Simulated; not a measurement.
# Pr4Pb2Zn10, a composed functional: a self-consistent calculation at fixed positions

Program: an electronic-structure code (development build), plane waves with its own PAW datasets. The cell is strained, with displaced atoms. It was generated, and needn't be a real material.

## Input

Lengths are in Å, energies in eV and positions fractional. Keys for the starting density, mixing and convergence are left out.

```yaml
crystal:
  lattice:
    - [4.43116, -0.217787, -0.041872]
    - [2.621332, -8.389291, 0.046094]
    - [0.08559, 0.073543, -9.305885]
  atoms:
    - { symbol: Pr, position: [0.753975, 0.399187, 0.743303] }
    - { symbol: Pr, position: [0.204393, 0.626663, 0.263464] }
    - { symbol: Pr, position: [0.019278, 0.998846, 0.015047] }
    - { symbol: Pr, position: [0.987258, 0.974152, 0.505186] }
    - { symbol: Pb, position: [0.454427, 0.105725, 0.759817] }
    - { symbol: Pb, position: [0.627205, 0.901334, 0.273754] }
    - { symbol: Zn, position: [0.195741, 0.63485, 0.859991] }
    - { symbol: Zn, position: [0.829243, 0.372798, 0.350742] }
    - { symbol: Zn, position: [0.736777, 0.394981, 0.085984] }
    - { symbol: Zn, position: [0.167702, 0.62917, 0.574127] }
    - { symbol: Zn, position: [0.350438, 0.313587, 0.995864] }
    - { symbol: Zn, position: [0.69094, 0.694267, 0.450514] }
    - { symbol: Zn, position: [0.657165, 0.689151, 0.027702] }
    - { symbol: Zn, position: [0.341173, 0.309331, 0.521611] }
    - { symbol: Zn, position: [0.561329, 0.759835, 0.716229] }
    - { symbol: Zn, position: [0.337328, 0.241241, 0.228242] }
kpoints:
  mp_grid: { grid: [4, 3, 2], shift: [0.5, 0.0, 0.0] }
magnetization:
  spin_polarized: false
scf:
  occupations: { method: fermi_dirac }
  lower_state_search: standard
hamiltonian:
  pseudopotentials: { kind: paw }
  xc: { exchange: r2scan, correlation: pbesol }
basis:
  ecutwfc: 500
```

## Result

- Free energy: -85010.0634 eV per cell, -5313.1290 eV per atom (its zero depends on the PAW datasets)
- Energy extrapolated to zero smearing: -85009.3973 eV per cell
- Valence electrons: 200
- k-points at the start of the run: 12
- Spin: not polarised

Electrons near each atom are the smooth valence density's integral over a sphere (radii in Å: Pr 1.40, Pb 1.40, Zn 1.40). The spheres may overlap, only waves up to 11 Å⁻¹ are summed, and the values aren't ionic charges.

| Atom | Electrons |
|---|---|
| Pr 1 | 10.43 |
| Pr 2 | 10.56 |
| Pr 3 | 10.33 |
| Pr 4 | 10.43 |
| Pb 5 | 12.23 |
| Pb 6 | 12.43 |
| Zn 7 | 11.25 |
| Zn 8 | 11.30 |
| Zn 9 | 11.50 |
| Zn 10 | 11.49 |
| Zn 11 | 11.53 |
| Zn 12 | 11.74 |
| Zn 13 | 11.24 |
| Zn 14 | 11.25 |
| Zn 15 | 11.26 |
| Zn 16 | 11.36 |

Long-wave Fourier components of the smooth valence density, as its integral over the cell times exp(-iG·r), in electrons:

| h k l | d, Å | Re | Im |
|---|---|---|---|
| 0 0 1 | 9.304 | -2.94 | -5.55 |
| 0 1 0 | 8.250 | -21.8 | 4.68 |
| 0 1 -1 | 6.226 | 5.42 | -10.9 |
| 0 1 1 | 6.120 | -8.31 | -9.01 |
| 0 0 2 | 4.652 | 4.02 | -1.13 |
| 1 1 0 | 4.373 | -14.0 | 6.16 |
| 1 0 0 | 4.164 | -20.3 | 1.41 |
| 0 2 0 | 4.125 | -24.4 | 2.48 |
| 0 1 -2 | 4.082 | -1.62 | 1.99 |
| 0 1 2 | 4.022 | -12.0 | 1.75 |
| 1 1 1 | 3.981 | 4.42 | 1.00 |
| 1 1 -1 | 3.935 | 9.11 | -11.8 |
| 1 0 1 | 3.834 | 4.14 | -5.90 |
| 0 2 -1 | 3.795 | -18.0 | -1.15 |

This state isn't known to be the ground state.
